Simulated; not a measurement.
# TlAu2S2, PBE with spin-orbit coupling: a self-consistent calculation at fixed positions

Program: an electronic-structure code (development build), plane waves with its own PAW datasets. The cell is a known structure type with other elements put in, at an estimated volume. It was generated, and needn't be a real material.

## Input

Lengths are in Å, energies in eV and positions fractional. Keys for the starting density, mixing and convergence are left out.

```yaml
crystal:
  lattice:
    - [0.0, 3.87933, 0.0]
    - [3.87933, 0.0, 0.0]
    - [1.939665, 1.939665, -6.870608]
  atoms:
    - { symbol: Tl, position: [0.0, 0.0, 0.0] }
    - { symbol: Au, position: [0.75, 0.25, 0.5] }
    - { symbol: Au, position: [0.25, 0.75, 0.5] }
    - { symbol: S, position: [0.36, 0.36, 0.28] }
    - { symbol: S, position: [0.64, 0.64, 0.72] }
kpoints:
  mp_grid: { grid: [5, 5, 3], shift: [0.5, 0.5, 0.0] }
magnetization:
  noncollinear: true
  spin_orbit: true
scf:
  occupations: { method: fermi_dirac }
hamiltonian:
  pseudopotentials: { kind: paw_fr }
  xc: pbe
basis:
  ecutwfc: 420
```

## Result

- Free energy: -39656.1130 eV per cell, -7931.2226 eV per atom (its zero depends on the PAW datasets)
- Energy extrapolated to zero smearing: -39656.0693 eV per cell
- Valence electrons: 63
- k-points at the start of the run: 24
- Spin: spinor wavefunctions, with every site's spin moment under 0.01 μB

Electrons near each atom are the smooth valence density's integral over a sphere (radii in Å: Tl 1.40, Au 1.40, S 1.32). The spheres may overlap, only waves up to 11 Å⁻¹ are summed, and the values aren't ionic charges.

| Atom | Electrons |
|---|---|
| Tl 1 | 11.13 |
| Au 2 | 18.14 |
| Au 3 | 18.14 |
| S 4 | 5.45 |
| S 5 | 5.45 |

Long-wave Fourier components of the smooth valence density, as its integral over the cell times exp(-iG·r), in electrons:

| h k l | d, Å | Re | Im |
|---|---|---|---|
| 0 0 1 | 6.871 | -24.9 | 0.00 |
| 0 1 0 | 3.733 | 3.90 | 0.00 |
| 0 1 1 | 3.733 | 3.90 | 0.00 |
| 1 0 0 | 3.733 | 3.90 | 0.00 |
| 1 0 1 | 3.733 | 3.90 | 0.00 |
| 0 0 2 | 3.435 | 27.9 | 0.00 |
| 0 1 2 | 2.960 | 11.2 | 0.00 |
| 0 1 -1 | 2.960 | 11.2 | 0.00 |
| 1 0 2 | 2.960 | 11.2 | 0.00 |
| 1 0 -1 | 2.960 | 11.2 | 0.00 |
| 1 1 1 | 2.743 | -10.9 | 0.00 |
| 1 -1 0 | 2.743 | -10.9 | 0.00 |
| 1 1 0 | 2.548 | 24.9 | 0.00 |
| 1 1 2 | 2.548 | 24.9 | 0.00 |

This state isn't known to be the ground state.
